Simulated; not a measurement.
# Bi4Th2, PBE: a self-consistent calculation at fixed positions

Program: an electronic-structure code (development build), plane waves with its own PAW datasets. The cell matches entry 9008341 of the Crystallography Open Database, at 1.015 times its volume per atom.

## Input

Lengths are in Å, energies in eV and positions fractional. Keys for the starting density, mixing and convergence are left out.

```yaml
crystal:
  lattice:
    - [4.514869, 0.0, 0.0]
    - [0.0, 4.514869, 0.0]
    - [0.0, 0.0, 9.345338]
  atoms:
    - { symbol: Bi, position: [0.0, 0.0, 0.0] }
    - { symbol: Bi, position: [0.5, 0.5, 0.0] }
    - { symbol: Bi, position: [0.5, 0.0, 0.63] }
    - { symbol: Bi, position: [0.0, 0.5, 0.37] }
    - { symbol: Th, position: [0.5, 0.0, 0.28] }
    - { symbol: Th, position: [0.0, 0.5, 0.72] }
kpoints:
  mp_grid: { grid: [4, 4, 2], shift: [0.5, 0.5, 0.0] }
magnetization:
  spin_polarized: false
scf:
  occupations: { method: fermi_dirac }
  lower_state_search: "off"
hamiltonian:
  pseudopotentials: { kind: paw }
  xc: pbe
basis:
  ecutwfc: 420
```

## Result

- Free energy: -76056.7284 eV per cell, -12676.1214 eV per atom (its zero depends on the PAW datasets)
- Energy extrapolated to zero smearing: -76056.6646 eV per cell
- Valence electrons: 84
- k-points at the start of the run: 6
- Spin: not polarised

Electrons near each atom are the smooth valence density's integral over a sphere (radii in Å: Bi 1.40, Th 1.40). The spheres may overlap, only waves up to 11 Å⁻¹ are summed, and the values aren't ionic charges.

| Atom | Electrons |
|---|---|
| Bi 1 | 12.92 |
| Bi 2 | 12.92 |
| Bi 3 | 13.01 |
| Bi 4 | 13.01 |
| Th 5 | 8.49 |
| Th 6 | 8.49 |

Long-wave Fourier components of the smooth valence density, as its integral over the cell times exp(-iG·r), in electrons:

| h k l | d, Å | Re | Im |
|---|---|---|---|
| 0 0 1 | 9.345 | 4.77 | 0.00 |
| 0 0 2 | 4.673 | 7.65 | 0.00 |
| 0 1 1 | 4.065 | 0.00 | 3.09 |
| 0 1 -1 | 4.065 | 0.00 | -3.09 |
| 1 0 1 | 4.065 | 0.00 | -3.09 |
| 1 0 -1 | 4.065 | 0.00 | 3.09 |
| 0 1 2 | 3.247 | 0.00 | -14.0 |
| 0 1 -2 | 3.247 | 0.00 | 14.0 |
| 1 0 2 | 3.247 | 0.00 | 14.0 |
| 1 0 -2 | 3.247 | 0.00 | -14.0 |
| 1 1 0 | 3.192 | -8.46 | 0.00 |
| 1 -1 0 | 3.192 | -8.46 | 0.00 |
| 0 0 3 | 3.115 | 33.3 | 0.00 |
| 1 1 1 | 3.021 | 28.2 | 0.00 |

This state isn't known to be the ground state.
